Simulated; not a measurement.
# LaBi2O4I, HSE06: a self-consistent calculation at fixed positions

Program: an electronic-structure code (development build), plane waves with its own PAW datasets. The cell matches entry 1526533 of the Crystallography Open Database, at 1.032 times its volume per atom.

## Input

Lengths are in Å, energies in eV and positions fractional. Keys for the starting density, mixing and convergence are left out.

```yaml
crystal:
  lattice:
    - [4.043558, 0.0, 0.0]
    - [0.0, 4.043558, 0.0]
    - [0.0, 0.0, 9.758708]
  atoms:
    - { symbol: La, position: [0.0, 0.0, 0.0] }
    - { symbol: Bi, position: [0.5, 0.5, 0.7344] }
    - { symbol: Bi, position: [0.5, 0.5, 0.2656] }
    - { symbol: O, position: [0.5, 0.0, 0.847] }
    - { symbol: O, position: [0.0, 0.5, 0.847] }
    - { symbol: O, position: [0.5, 0.0, 0.153] }
    - { symbol: O, position: [0.0, 0.5, 0.153] }
    - { symbol: I, position: [0.0, 0.0, 0.5] }
kpoints:
  mp_grid: { grid: [3, 3, 1], shift: [0, 0, 0] }
magnetization:
  spin_polarized: false
scf:
  occupations: { method: fermi_dirac }
hamiltonian:
  pseudopotentials: { kind: paw }
  xc: hse06
basis:
  ecutwfc: 420
```

## Result

The hybrid ran on the mesh above. Its free energy and density were then corrected to a 5×5×2 mesh, by adding the change that a PBE run showed between the two meshes.

- Free energy: -40846.4455 eV per cell, -5105.8057 eV per atom (its zero depends on the PAW datasets)
- Valence electrons: 82
- k-points at the start of the run: 3
- Spin: not polarised

Electrons near each atom are the smooth valence density's integral over a sphere (radii in Å: La 1.40, Bi 1.40, O 0.95, I 1.40). The spheres may overlap, only waves up to 11 Å⁻¹ are summed, and the values aren't ionic charges.

| Atom | Electrons |
|---|---|
| La 1 | 8.16 |
| Bi 2 | 12.58 |
| Bi 3 | 12.58 |
| O 4 | 5.68 |
| O 5 | 5.68 |
| O 6 | 5.68 |
| O 7 | 5.68 |
| I 8 | 15.13 |

Long-wave Fourier components of the smooth valence density, as its integral over the cell times exp(-iG·r), in electrons:

| h k l | d, Å | Re | Im |
|---|---|---|---|
| 0 0 1 | 9.759 | 4.48 | 0.00 |
| 0 0 2 | 4.879 | -8.77 | 0.00 |
| 0 1 0 | 4.044 | -1.36 | 0.00 |
| 1 0 0 | 4.044 | -1.36 | 0.00 |
| 0 1 1 | 3.736 | -4.43 | 0.00 |
| 0 1 -1 | 3.736 | -4.43 | 0.00 |
| 1 0 1 | 3.736 | -4.43 | 0.00 |
| 1 0 -1 | 3.736 | -4.43 | 0.00 |
| 0 0 3 | 3.253 | -19.8 | 0.00 |
| 0 1 2 | 3.113 | 30.7 | 0.00 |
| 0 1 -2 | 3.113 | 30.7 | 0.00 |
| 1 0 2 | 3.113 | 30.7 | 0.00 |
| 1 0 -2 | 3.113 | 30.7 | 0.00 |
| 1 1 0 | 2.859 | 10.5 | 0.00 |

This state isn't known to be the ground state.
